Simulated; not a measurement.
# Mg4Li4N4, PBE: a self-consistent calculation at fixed positions

Program: an electronic-structure code (development build), plane waves with its own PAW datasets. The cell is a slab in vacuum. It was generated, and needn't be a real material.

## Input

Lengths are in Å, energies in eV and positions fractional. Keys for the starting density, mixing and convergence are left out.

```yaml
crystal:
  lattice:
    - [5.129399, 0.0, 0.0]
    - [0.205999, -7.120661, 0.0]
    - [0.0, 0.0, 17.41610099]
  atoms:
    - { symbol: Mg, position: [0.982814, 0.139833, 0.44961733] }
    - { symbol: Mg, position: [0.481535, 0.349915, 0.54873889] }
    - { symbol: Mg, position: [0.52465, 0.646557, 0.44991076] }
    - { symbol: Mg, position: [0.024813, 0.857859, 0.55119868] }
    - { symbol: Li, position: [0.464735, 0.092262, 0.45139696] }
    - { symbol: Li, position: [0.973412, 0.405395, 0.54968259] }
    - { symbol: Li, position: [0.030932, 0.592004, 0.44880132] }
    - { symbol: Li, position: [0.538697, 0.906247, 0.54841828] }
    - { symbol: "N", position: [0.739298, 0.379547, 0.45098851] }
    - { symbol: "N", position: [0.245614, 0.125825, 0.54634069] }
    - { symbol: "N", position: [0.770397, 0.87757, 0.44998956] }
    - { symbol: "N", position: [0.266998, 0.625832, 0.54925965] }
kpoints:
  mp_grid: { grid: [4, 3, 1], shift: [0.5, 0.5, 0.0] }
magnetization:
  spin_polarized: false
scf:
  occupations: { method: fermi_dirac }
hamiltonian:
  pseudopotentials: { kind: paw }
  xc: pbe
basis:
  ecutwfc: 420
efield:
  axis: 3
  dipole_correction: true
```

## Result

- Free energy: -10050.9928 eV per cell, -837.5827 eV per atom (its zero depends on the PAW datasets)
- Energy extrapolated to zero smearing: -10050.9897 eV per cell
- Valence electrons: 72
- k-points at the start of the run: 6
- Spin: not polarised

Electrons near each atom are the smooth valence density's integral over a sphere (radii in Å: Mg 1.40, Li 1.40, N 1.02). The spheres may overlap, only waves up to 11 Å⁻¹ are summed, and the values aren't ionic charges.

| Atom | Electrons |
|---|---|
| Mg 1 | 9.28 |
| Mg 2 | 9.31 |
| Mg 3 | 9.25 |
| Mg 4 | 9.27 |
| Li 5 | 3.14 |
| Li 6 | 3.01 |
| Li 7 | 3.01 |
| Li 8 | 3.08 |
| N 9 | 4.70 |
| N 10 | 4.73 |
| N 11 | 4.70 |
| N 12 | 4.70 |

Long-wave Fourier components of the smooth valence density, as its integral over the cell times exp(-iG·r), in electrons:

| h k l | d, Å | Re | Im |
|---|---|---|---|
| 0 0 1 | 17.416 | -67.6 | -0.17 |
| 0 0 2 | 8.708 | 55.6 | 0.28 |
| 0 1 0 | 7.121 | 0.60 | 0.00 |
| 0 1 1 | 6.591 | -0.54 | 0.09 |
| 0 1 -1 | 6.591 | -0.60 | 0.04 |
| 0 0 3 | 5.805 | -38.5 | -0.29 |
| 0 1 2 | 5.512 | 0.39 | -0.28 |
| 0 1 -2 | 5.512 | 0.57 | -0.17 |
| 1 0 0 | 5.127 | -0.04 | -0.11 |
| 1 0 1 | 4.918 | 6.86 | -0.02 |
| 1 0 -1 | 4.918 | -6.67 | 0.28 |
| 0 1 3 | 4.500 | -0.15 | 0.52 |
| 0 1 -3 | 4.500 | -0.52 | 0.35 |
| 1 0 2 | 4.418 | -12.5 | 0.09 |

This state isn't known to be the ground state.
